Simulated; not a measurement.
# Au3Sn3Tb3, PBE +U: a self-consistent calculation at fixed positions

Program: an electronic-structure code (development build), plane waves with its own PAW datasets. The cell is a known structure type with other elements put in, then strained and with its atoms displaced. It was generated, and needn't be a real material.

## Input

Lengths are in Å, energies in eV and positions fractional. Keys for the starting density, mixing and convergence are left out.

```yaml
crystal:
  lattice:
    - [2.480708, 4.460968, 0.060829]
    - [-2.383265, 4.404709, 0.02625]
    - [0.078458, 0.114074, 11.227425]
  atoms:
    - { symbol: Au, position: [0.296109, 0.304553, 0.206238] }
    - { symbol: Au, position: [0.29929, 0.343822, 0.844255] }
    - { symbol: Sn, position: [0.304654, 0.358729, 0.503774] }
    - { symbol: Tb, position: [0.994927, 0.054363, 0.345157] }
    - { symbol: Tb, position: [0.998849, 0.024346, 0.662235] }
    - { symbol: Tb, position: [0.038569, 0.936609, 0.003978] }
    - { symbol: Au, position: [0.636587, 0.649156, 0.524702] }
    - { symbol: Sn, position: [0.574566, 0.689878, 0.135858] }
    - { symbol: Sn, position: [0.669783, 0.639145, 0.871766] }
kpoints:
  mp_grid: { grid: [4, 4, 2], shift: [0.0, 0.5, 0.0] }
magnetization:
  spin_polarized: true
scf:
  occupations: { method: fermi_dirac, width: 0.01 }
hamiltonian:
  pseudopotentials: { kind: paw }
  xc: pbe
  hubbard:
    projectors: all-electron-ortho-atomic
    sites: [{ species: Tb, l: f, u_eff: 2.43 }]
basis:
  ecutwfc: 420
```

## Result

- Free energy: -87355.8001 eV per cell, -9706.2000 eV per atom (its zero depends on the PAW datasets)
- Energy extrapolated to zero smearing: -87355.7973 eV per cell
- Valence electrons: 156
- k-points at the start of the run: 16
- Spin: collinear
- Total spin moment of the cell: about 6.0 μB

Electrons near each atom are the smooth valence density's integral over a sphere (radii in Å: Au 1.40, Sn 1.40, Tb 1.40). The spheres may overlap, only waves up to 11 Å⁻¹ are summed, and the values aren't ionic charges. The spin moments are the program's own, from other spheres that don't overlap.

| Atom | Electrons | Spin moment, μB |
|---|---|---|
| Au 1 | 17.80 | 0.01 |
| Au 2 | 17.79 | 0.00 |
| Sn 3 | 12.26 | 0.00 |
| Tb 4 | 16.64 | -5.79 |
| Tb 5 | 16.63 | 5.80 |
| Tb 6 | 16.74 | 5.84 |
| Au 7 | 17.83 | 0.00 |
| Sn 8 | 12.34 | 0.00 |
| Sn 9 | 12.29 | -0.02 |

Long-wave Fourier components of the smooth valence density, as its integral over the cell times exp(-iG·r), in electrons:

| h k l | d, Å | Re | Im |
|---|---|---|---|
| 0 0 1 | 11.225 | 0.21 | 0.27 |
| 0 0 2 | 5.612 | 7.94 | 0.93 |
| 1 1 0 | 4.431 | 7.31 | -9.69 |
| 1 0 0 | 4.304 | 6.12 | -16.2 |
| 0 1 0 | 4.224 | 1.57 | -6.18 |
| 1 1 1 | 4.150 | -5.60 | 8.04 |
| 1 1 -1 | 4.094 | -2.07 | 4.68 |
| 1 0 1 | 4.048 | -7.95 | -5.20 |
| 1 0 -1 | 3.990 | 4.31 | -9.26 |
| 0 1 -1 | 3.956 | 5.47 | 11.3 |
| 0 1 1 | 3.950 | -4.80 | 1.88 |
| 0 0 3 | 3.742 | -21.3 | 17.4 |
| 1 1 2 | 3.512 | -0.16 | -13.2 |
| 1 0 2 | 3.452 | -0.07 | 16.6 |

A later search on this cell and these settings reached a lower state, so the state above isn't the ground state. An open f shell has many self-consistent states, and a run often ends in a higher one.
